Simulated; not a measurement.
# F6TiAgSbSe4Cu3, r2SCAN: a self-consistent calculation at fixed positions

Program: an electronic-structure code (development build), plane waves with its own PAW datasets. The cell is a stack of two films. It was generated, and needn't be a real material.

## Input

Lengths are in Å, energies in eV and positions fractional. Keys for the starting density, mixing and convergence are left out.

```yaml
crystal:
  lattice:
    - [5.642578, -0.136674, -0.022522]
    - [0.077255, -5.549822, 0.028378]
    - [-0.042411, -0.050533, 9.958126]
  atoms:
    - { symbol: F, position: [0.181437, 0.077095, 0.048652] }
    - { symbol: F, position: [0.967531, 0.571798, 0.102174] }
    - { symbol: Ti, position: [0.829072, 0.622568, 0.261157] }
    - { symbol: F, position: [0.663705, 0.90415, 0.218224] }
    - { symbol: F, position: [0.996592, 0.331213, 0.31227] }
    - { symbol: F, position: [0.128397, 0.80524, 0.309745] }
    - { symbol: F, position: [0.543269, 0.434486, 0.216107] }
    - { symbol: Ag, position: [0.328218, 0.119437, 0.257969] }
    - { symbol: Sb, position: [0.083239, 0.429194, 0.457647] }
    - { symbol: Se, position: [0.830027, 0.175342, 0.893052] }
    - { symbol: Se, position: [0.332918, 0.191878, 0.61292] }
    - { symbol: Se, position: [0.328218, 0.674908, 0.893387] }
    - { symbol: Se, position: [0.823078, 0.682336, 0.609909] }
    - { symbol: Cu, position: [0.587777, 0.435641, 0.749642] }
    - { symbol: Cu, position: [0.074083, 0.935513, 0.746264] }
    - { symbol: Cu, position: [0.570899, 0.933419, 0.462392] }
kpoints:
  mp_grid: { grid: [3, 3, 2], shift: [0.5, 0.5, 0.0] }
magnetization:
  spin_polarized: false
scf:
  occupations: { method: fermi_dirac }
  lower_state_search: "off"
hamiltonian:
  pseudopotentials: { kind: paw }
  xc: r2scan
basis:
  ecutwfc: 500
```

## Result

- Free energy: -63267.2476 eV per cell, -3954.2030 eV per atom (its zero depends on the PAW datasets)
- Energy extrapolated to zero smearing: -63267.1105 eV per cell
- Valence electrons: 209
- k-points at the start of the run: 10
- Spin: not polarised

Electrons near each atom are the smooth valence density's integral over a sphere (radii in Å: F 0.96, Ti 1.40, Ag 1.40, Sb 1.40, Se 1.40, Cu 1.40). The spheres may overlap, only waves up to 11 Å⁻¹ are summed, and the values aren't ionic charges.

| Atom | Electrons |
|---|---|
| F 1 | 6.62 |
| F 2 | 6.69 |
| Ti 3 | 11.95 |
| F 4 | 6.74 |
| F 5 | 7.09 |
| F 6 | 6.73 |
| F 7 | 6.70 |
| Ag 8 | 18.05 |
| Sb 9 | 14.33 |
| Se 10 | 14.73 |
| Se 11 | 15.14 |
| Se 12 | 14.72 |
| Se 13 | 15.13 |
| Cu 14 | 18.55 |
| Cu 15 | 18.48 |
| Cu 16 | 18.31 |

Long-wave Fourier components of the smooth valence density, as its integral over the cell times exp(-iG·r), in electrons:

| h k l | d, Å | Re | Im |
|---|---|---|---|
| 0 0 1 | 9.957 | -23.0 | 6.12 |
| 1 0 0 | 5.640 | 2.47 | -5.10 |
| 0 1 0 | 5.546 | 7.37 | -1.56 |
| 0 0 2 | 4.979 | -36.8 | 9.18 |
| 1 0 -1 | 4.926 | 12.2 | -2.06 |
| 1 0 1 | 4.890 | 1.75 | -4.13 |
| 0 1 1 | 4.867 | -4.93 | -5.54 |
| 0 1 -1 | 4.824 | -2.27 | 0.71 |
| 1 1 0 | 4.032 | -19.9 | -11.7 |
| 1 -1 0 | 3.881 | 10.3 | -31.1 |
| 1 0 -2 | 3.748 | -1.60 | -2.50 |
| 1 1 1 | 3.739 | 53.4 | 53.3 |
| 1 1 -1 | 3.735 | 62.9 | -65.2 |
| 0 1 2 | 3.724 | 4.23 | 7.37 |

This state isn't known to be the ground state.
